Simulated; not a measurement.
# Pd, PBE0: a self-consistent calculation at fixed positions

Program: an electronic-structure code (development build), plane waves with its own PAW datasets. The system is an isolated atom, molecule or cluster in a periodic box.

## Input

Lengths are in Å, energies in eV and positions fractional. Keys for the starting density, mixing and convergence are left out.

```yaml
crystal:
  lattice:
    - [9.880447, 0.0, 0.0]
    - [0.0, 9.880447, 0.0]
    - [0.0, 0.0, 9.880447]
  atoms:
    - { symbol: Pd, position: [0.5, 0.5, 0.5], spin: 2.0 }
kpoints:
  mp_grid: { grid: [1, 1, 1], shift: [0, 0, 0] }
magnetization:
  spin_polarized: true
scf:
  occupations: { method: fermi_dirac }
hamiltonian:
  pseudopotentials: { kind: paw }
  xc: pbe0
basis:
  ecutwfc: 420
```

## Result

- Free energy: -6971.6981 eV per cell, -6971.6981 eV per atom (its zero depends on the PAW datasets)
- Valence electrons: 18
- k-points at the start of the run: 1
- Spin: collinear, with every site's spin moment under 0.01 μB

Electrons near each atom are the smooth valence density's integral over a sphere (radii in Å: Pd 1.40). The spheres may overlap, only waves up to 11 Å⁻¹ are summed, and the values aren't ionic charges.

| Atom | Electrons |
|---|---|
| Pd 1 | 17.05 |

Long-wave Fourier components of the smooth valence density, as its integral over the cell times exp(-iG·r), in electrons:

| h k l | d, Å | Re | Im |
|---|---|---|---|
| 0 0 1 | 9.880 | -17.2 | 0.00 |
| 0 1 0 | 9.880 | -17.2 | 0.00 |
| 1 0 0 | 9.880 | -17.2 | 0.00 |
| 0 1 1 | 6.987 | 16.6 | 0.00 |
| 0 1 -1 | 6.987 | 16.6 | 0.00 |
| 1 0 1 | 6.987 | 16.6 | 0.00 |
| 1 0 -1 | 6.987 | 16.6 | 0.00 |
| 1 1 0 | 6.987 | 16.6 | 0.00 |
| 1 -1 0 | 6.987 | 16.6 | 0.00 |
| 1 1 1 | 5.705 | -15.9 | 0.00 |
| 1 1 -1 | 5.705 | -15.9 | 0.00 |
| 1 -1 1 | 5.705 | -15.9 | 0.00 |
| 1 -1 -1 | 5.705 | -15.9 | 0.00 |
| 0 0 2 | 4.940 | 15.3 | 0.00 |

This state isn't known to be the ground state.
